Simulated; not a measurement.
# F2S2Ho2, PBE: a self-consistent calculation at fixed positions

Program: an electronic-structure code (development build), plane waves with its own PAW datasets. The cell is strained, with displaced atoms. It was generated, and needn't be a real material.

## Input

Lengths are in Å, energies in eV and positions fractional. Keys for the starting density, mixing and convergence are left out.

```yaml
crystal:
  lattice:
    - [3.705683, 0.014889, -0.063588]
    - [0.014889, 3.849799, -0.007958]
    - [-0.115177, -0.014414, 6.894374]
  atoms:
    - { symbol: F, position: [0.742832, 0.252696, 0.006898] }
    - { symbol: F, position: [0.231019, 0.772413, 0.983675] }
    - { symbol: S, position: [0.304066, 0.233446, 0.638475] }
    - { symbol: S, position: [0.764363, 0.807786, 0.351359] }
    - { symbol: Ho, position: [0.291842, 0.305419, 0.217228] }
    - { symbol: Ho, position: [0.756594, 0.79979, 0.756708] }
kpoints:
  mp_grid: { grid: [5, 5, 3], shift: [0.5, 0.5, 0.5] }
magnetization:
  spin_polarized: false
scf:
  occupations: { method: fermi_dirac }
  lower_state_search: "off"
hamiltonian:
  pseudopotentials: { kind: paw }
  xc: pbe
basis:
  ecutwfc: 420
```

## Result

- Free energy: -26064.9263 eV per cell, -4344.1544 eV per atom (its zero depends on the PAW datasets)
- Energy extrapolated to zero smearing: -26064.2442 eV per cell
- Valence electrons: 68
- k-points at the start of the run: 38
- Spin: not polarised

Electrons near each atom are the smooth valence density's integral over a sphere (radii in Å: F 0.96, S 1.32, Ho 1.40). The spheres may overlap, only waves up to 11 Å⁻¹ are summed, and the values aren't ionic charges.

| Atom | Electrons |
|---|---|
| F 1 | 6.73 |
| F 2 | 6.73 |
| S 3 | 5.42 |
| S 4 | 5.37 |
| Ho 5 | 18.88 |
| Ho 6 | 18.94 |

Long-wave Fourier components of the smooth valence density, as its integral over the cell times exp(-iG·r), in electrons:

| h k l | d, Å | Re | Im |
|---|---|---|---|
| 0 0 1 | 6.891 | 11.5 | 0.57 |
| 0 1 0 | 3.850 | 1.97 | -0.09 |
| 1 0 0 | 3.704 | -3.81 | 0.76 |
| 0 0 2 | 3.446 | -18.2 | -4.09 |
| 0 1 -1 | 3.366 | 22.2 | -10.8 |
| 0 1 1 | 3.355 | -24.2 | 6.75 |
| 1 0 -1 | 3.310 | 22.6 | -5.45 |
| 1 0 1 | 3.217 | -21.9 | 1.17 |
| 1 1 0 | 2.680 | -15.6 | 13.0 |
| 1 -1 0 | 2.659 | 18.1 | 2.39 |
| 0 1 -2 | 2.572 | 10.9 | -3.89 |
| 1 0 -2 | 2.567 | 10.6 | -3.71 |
| 0 1 2 | 2.562 | -10.1 | 1.16 |
| 1 1 -1 | 2.521 | 6.65 | 2.24 |

This state isn't known to be the ground state.
